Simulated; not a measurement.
# HoP, r2SCAN: a self-consistent calculation at fixed positions

Program: an electronic-structure code (development build), plane waves with its own PAW datasets. The cell matches entry 1537718 of the Crystallography Open Database, at 1.013 times its volume per atom.

## Input

Lengths are in Å, energies in eV and positions fractional. Keys for the starting density, mixing and convergence are left out.

```yaml
crystal:
  lattice:
    - [0.0, 2.822342, 2.822342]
    - [2.822342, 0.0, 2.822342]
    - [2.822342, 2.822342, 0.0]
  atoms:
    - { symbol: Ho, position: [0.0, 0.0, 0.0] }
    - { symbol: P, position: [0.5, 0.5, 0.5] }
kpoints:
  mp_grid: { grid: [6, 6, 6], shift: [0.0, 0.0, 0.0] }
magnetization:
  spin_polarized: false
scf:
  occupations: { method: fermi_dirac }
  lower_state_search: standard
hamiltonian:
  pseudopotentials: { kind: paw }
  xc: r2scan
basis:
  ecutwfc: 500
```

## Result

- Free energy: -12090.3057 eV per cell, -6045.1529 eV per atom (its zero depends on the PAW datasets)
- Energy extrapolated to zero smearing: -12090.1292 eV per cell
- Valence electrons: 26
- k-points at the start of the run: 112 (the crystal's symmetry wasn't imposed)
- Spin: not polarised

Electrons near each atom are the smooth valence density's integral over a sphere (radii in Å: Ho 1.40, P 1.39). The spheres may overlap, only waves up to 11 Å⁻¹ are summed, and the values aren't ionic charges.

| Atom | Electrons |
|---|---|
| Ho 1 | 18.87 |
| P 2 | 4.64 |

Long-wave Fourier components of the smooth valence density, as its integral over the cell times exp(-iG·r), in electrons:

| h k l | d, Å | Re | Im |
|---|---|---|---|
| 0 0 1 | 3.259 | 12.0 | 0.00 |
| 0 1 0 | 3.259 | 12.0 | 0.00 |
| 1 0 0 | 3.259 | 12.0 | 0.00 |
| 1 1 1 | 3.259 | 12.0 | 0.00 |
| 0 1 1 | 2.822 | 14.5 | 0.00 |
| 1 0 1 | 2.822 | 14.5 | 0.00 |
| 1 1 0 | 2.822 | 14.5 | 0.00 |
| 0 1 -1 | 1.996 | 9.59 | 0.00 |
| 1 0 -1 | 1.996 | 9.59 | 0.00 |
| 1 1 2 | 1.996 | 9.59 | 0.00 |
| 1 2 1 | 1.996 | 9.59 | 0.00 |
| 1 -1 0 | 1.996 | 9.59 | 0.00 |
| 2 1 1 | 1.996 | 9.59 | 0.00 |
| 0 1 2 | 1.702 | 7.59 | 0.00 |

This state isn't known to be the ground state.
